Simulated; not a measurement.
# Sn2Ni2Co2, a composed functional: a self-consistent calculation at fixed positions

Program: an electronic-structure code (development build), plane waves with its own PAW datasets. The cell is strained, with displaced atoms. It was generated, and needn't be a real material.

## Input

Lengths are in Å, energies in eV and positions fractional. Keys for the starting density, mixing and convergence are left out.

```yaml
crystal:
  lattice:
    - [2.064862, 3.559636, 0.019854]
    - [-2.097023, 3.578204, 0.031637]
    - [-0.014894, 0.037579, 5.205849]
  atoms:
    - { symbol: Sn, position: [0.318199, 0.350453, 0.296995] }
    - { symbol: Sn, position: [0.684165, 0.647527, 0.771792] }
    - { symbol: Ni, position: [0.364049, 0.372348, 0.770593] }
    - { symbol: Ni, position: [0.635845, 0.641481, 0.262999] }
    - { symbol: Co, position: [0.998003, 0.993451, 0.004857] }
    - { symbol: Co, position: [0.997139, 0.00938, 0.494479] }
kpoints:
  mp_grid: { grid: [5, 5, 4], shift: [0.5, 0.5, 0.5] }
magnetization:
  spin_polarized: false
scf:
  occupations: { method: fermi_dirac }
  lower_state_search: "off"
hamiltonian:
  pseudopotentials: { kind: paw }
  xc: { exchange: { rpw86: 0.54, b88: 0.46 }, correlation: pbesol }
basis:
  ecutwfc: 420
```

## Result

- Free energy: -34161.0328 eV per cell, -5693.5055 eV per atom (its zero depends on the PAW datasets)
- Energy extrapolated to zero smearing: -34160.9516 eV per cell
- Valence electrons: 98
- k-points at the start of the run: 50
- Spin: not polarised

Electrons near each atom are the smooth valence density's integral over a sphere (radii in Å: Sn 1.40, Ni 1.38, Co 1.39). The spheres may overlap, only waves up to 11 Å⁻¹ are summed, and the values aren't ionic charges.

| Atom | Electrons |
|---|---|
| Sn 1 | 12.86 |
| Sn 2 | 12.86 |
| Ni 3 | 18.33 |
| Ni 4 | 18.28 |
| Co 5 | 16.85 |
| Co 6 | 16.97 |

Long-wave Fourier components of the smooth valence density, as its integral over the cell times exp(-iG·r), in electrons:

| h k l | d, Å | Re | Im |
|---|---|---|---|
| 0 0 1 | 5.205 | -0.98 | -0.69 |
| 0 1 0 | 3.609 | -3.32 | 0.54 |
| 1 0 0 | 3.581 | 0.41 | 0.47 |
| 1 1 0 | 3.568 | 14.5 | 0.35 |
| 0 1 1 | 2.983 | 7.76 | 0.04 |
| 1 1 1 | 2.963 | -12.5 | 1.22 |
| 1 0 1 | 2.954 | 6.15 | 0.15 |
| 0 1 -1 | 2.949 | -7.34 | 3.83 |
| 1 0 -1 | 2.947 | -5.93 | 1.71 |
| 1 1 -1 | 2.924 | 13.7 | 0.83 |
| 0 0 2 | 2.603 | -14.3 | 11.4 |
| 0 1 2 | 2.123 | 42.4 | -7.30 |
| 1 1 2 | 2.117 | 25.3 | -1.85 |
| 1 0 2 | 2.108 | 40.4 | -5.37 |

This state isn't known to be the ground state.
